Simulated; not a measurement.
# Eu2Ta2F8, r2SCAN: a self-consistent calculation at fixed positions

Program: an electronic-structure code (development build), plane waves with its own PAW datasets. The cell is a known structure type with other elements put in, at an estimated volume. It was generated, and needn't be a real material.

## Input

Lengths are in Å, energies in eV and positions fractional. Keys for the starting density, mixing and convergence are left out.

```yaml
crystal:
  lattice:
    - [5.443644, 0.0, 0.0]
    - [0.0, 5.806546, 0.0]
    - [-0.635931, 0.0, 5.607257]
  atoms:
    - { symbol: Eu, position: [0.5, 0.73345, 0.25] }
    - { symbol: Eu, position: [0.5, 0.26655, 0.75] }
    - { symbol: Ta, position: [0.0, 0.1945, 0.25] }
    - { symbol: Ta, position: [0.0, 0.8055, 0.75] }
    - { symbol: F, position: [0.2491, 0.4171, 0.3987] }
    - { symbol: F, position: [0.7509, 0.4171, 0.1013] }
    - { symbol: F, position: [0.7509, 0.5829, 0.6013] }
    - { symbol: F, position: [0.2491, 0.5829, 0.8987] }
    - { symbol: F, position: [0.2316, 0.0617, 0.0041] }
    - { symbol: F, position: [0.7684, 0.0617, 0.4959] }
    - { symbol: F, position: [0.7684, 0.9383, 0.9959] }
    - { symbol: F, position: [0.2316, 0.9383, 0.5041] }
kpoints:
  mp_grid: { grid: [4, 3, 3], shift: [0.0, 0.0, 0.0] }
magnetization:
  spin_polarized: false
scf:
  occupations: { method: fermi_dirac }
hamiltonian:
  pseudopotentials: { kind: paw }
  xc: r2scan
basis:
  ecutwfc: 500
```

## Result

- Free energy: -43919.0232 eV per cell, -3659.9186 eV per atom (its zero depends on the PAW datasets)
- Energy extrapolated to zero smearing: -43918.7160 eV per cell
- Valence electrons: 116
- k-points at the start of the run: 19 (the crystal's symmetry wasn't imposed)
- Spin: not polarised

Electrons near each atom are the smooth valence density's integral over a sphere (radii in Å: Eu 1.40, Ta 1.40, F 0.96). The spheres may overlap, only waves up to 11 Å⁻¹ are summed, and the values aren't ionic charges.

| Atom | Electrons |
|---|---|
| Eu 1 | 14.81 |
| Eu 2 | 14.81 |
| Ta 3 | 11.42 |
| Ta 4 | 11.42 |
| F 5 | 6.80 |
| F 6 | 6.80 |
| F 7 | 6.80 |
| F 8 | 6.80 |
| F 9 | 6.78 |
| F 10 | 6.78 |
| F 11 | 6.78 |
| F 12 | 6.78 |

Long-wave Fourier components of the smooth valence density, as its integral over the cell times exp(-iG·r), in electrons:

| h k l | d, Å | Re | Im |
|---|---|---|---|
| 0 1 0 | 5.806 | 5.81 | -0.01 |
| 1 0 0 | 5.409 | -3.77 | 0.00 |
| 0 1 1 | 4.034 | 0.51 | 0.01 |
| 0 1 -1 | 4.034 | -0.50 | -0.03 |
| 1 1 0 | 3.958 | 10.8 | 0.01 |
| 1 -1 0 | 3.958 | 10.8 | 0.00 |
| 1 1 -1 | 3.367 | 35.9 | 0.03 |
| 1 -1 -1 | 3.367 | -35.9 | 0.01 |
| 1 1 1 | 3.115 | -32.2 | -0.01 |
| 1 -1 1 | 3.115 | 32.2 | -0.03 |
| 0 2 0 | 2.903 | -2.30 | -0.03 |
| 0 0 2 | 2.804 | -3.32 | 0.01 |
| 2 0 0 | 2.704 | -11.0 | 0.00 |
| 1 0 -2 | 2.612 | -10.1 | 0.01 |

A later search on this cell and these settings reached a state 1.4 meV per atom lower, so the state above isn't the ground state.
